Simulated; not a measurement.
# AgCd2Au, r2SCAN: a self-consistent calculation at fixed positions

Program: an electronic-structure code (development build), plane waves with its own PAW datasets. The cell is strained, with displaced atoms. It was generated, and needn't be a real material.

## Input

Lengths are in Å, energies in eV and positions fractional. Keys for the starting density, mixing and convergence are left out.

```yaml
crystal:
  lattice:
    - [-0.044276, 3.2692, 3.388274]
    - [3.430271, -0.07054, 3.414538]
    - [3.343754, 3.208948, 0.015977]
  atoms:
    - { symbol: Ag, position: [0.997438, 0.99366, 0.023504] }
    - { symbol: Cd, position: [0.25511, 0.243498, 0.266583] }
    - { symbol: Cd, position: [0.764933, 0.73702, 0.739257] }
    - { symbol: Au, position: [0.512025, 0.496947, 0.497313] }
kpoints:
  mp_grid: { grid: [5, 5, 5], shift: [0.0, 0.0, 0.0] }
magnetization:
  spin_polarized: false
scf:
  occupations: { method: fermi_dirac }
  lower_state_search: "off"
hamiltonian:
  pseudopotentials: { kind: paw }
  xc: r2scan
basis:
  ecutwfc: 500
```

## Result

- Free energy: -37304.4327 eV per cell, -9326.1082 eV per atom (its zero depends on the PAW datasets)
- Energy extrapolated to zero smearing: -37304.4222 eV per cell
- Valence electrons: 78
- k-points at the start of the run: 63
- Spin: not polarised

Electrons near each atom are the smooth valence density's integral over a sphere (radii in Å: Ag 1.40, Cd 1.40, Au 1.40). The spheres may overlap, only waves up to 11 Å⁻¹ are summed, and the values aren't ionic charges.

| Atom | Electrons |
|---|---|
| Ag 1 | 18.08 |
| Cd 2 | 18.77 |
| Cd 3 | 18.78 |
| Au 4 | 17.87 |

Long-wave Fourier components of the smooth valence density, as its integral over the cell times exp(-iG·r), in electrons:

| h k l | d, Å | Re | Im |
|---|---|---|---|
| 0 1 0 | 3.947 | -0.07 | 0.28 |
| 1 0 0 | 3.907 | 1.58 | 1.25 |
| 1 1 1 | 3.837 | 2.88 | -0.84 |
| 0 0 1 | 3.814 | -2.19 | -2.34 |
| 0 1 1 | 3.407 | -2.25 | -2.26 |
| 1 1 0 | 3.393 | -2.39 | 0.09 |
| 1 0 1 | 3.272 | -2.40 | -0.20 |
| 1 2 1 | 2.419 | 42.3 | 0.19 |
| 1 -1 0 | 2.408 | 42.0 | -3.91 |
| 1 0 -1 | 2.389 | 41.6 | -0.15 |
| 0 1 -1 | 2.359 | 41.0 | 3.68 |
| 2 1 1 | 2.352 | 41.0 | -3.63 |
| 1 1 2 | 2.315 | 39.9 | -3.40 |
| 0 2 1 | 2.076 | 3.75 | -0.77 |

This state isn't known to be the ground state.
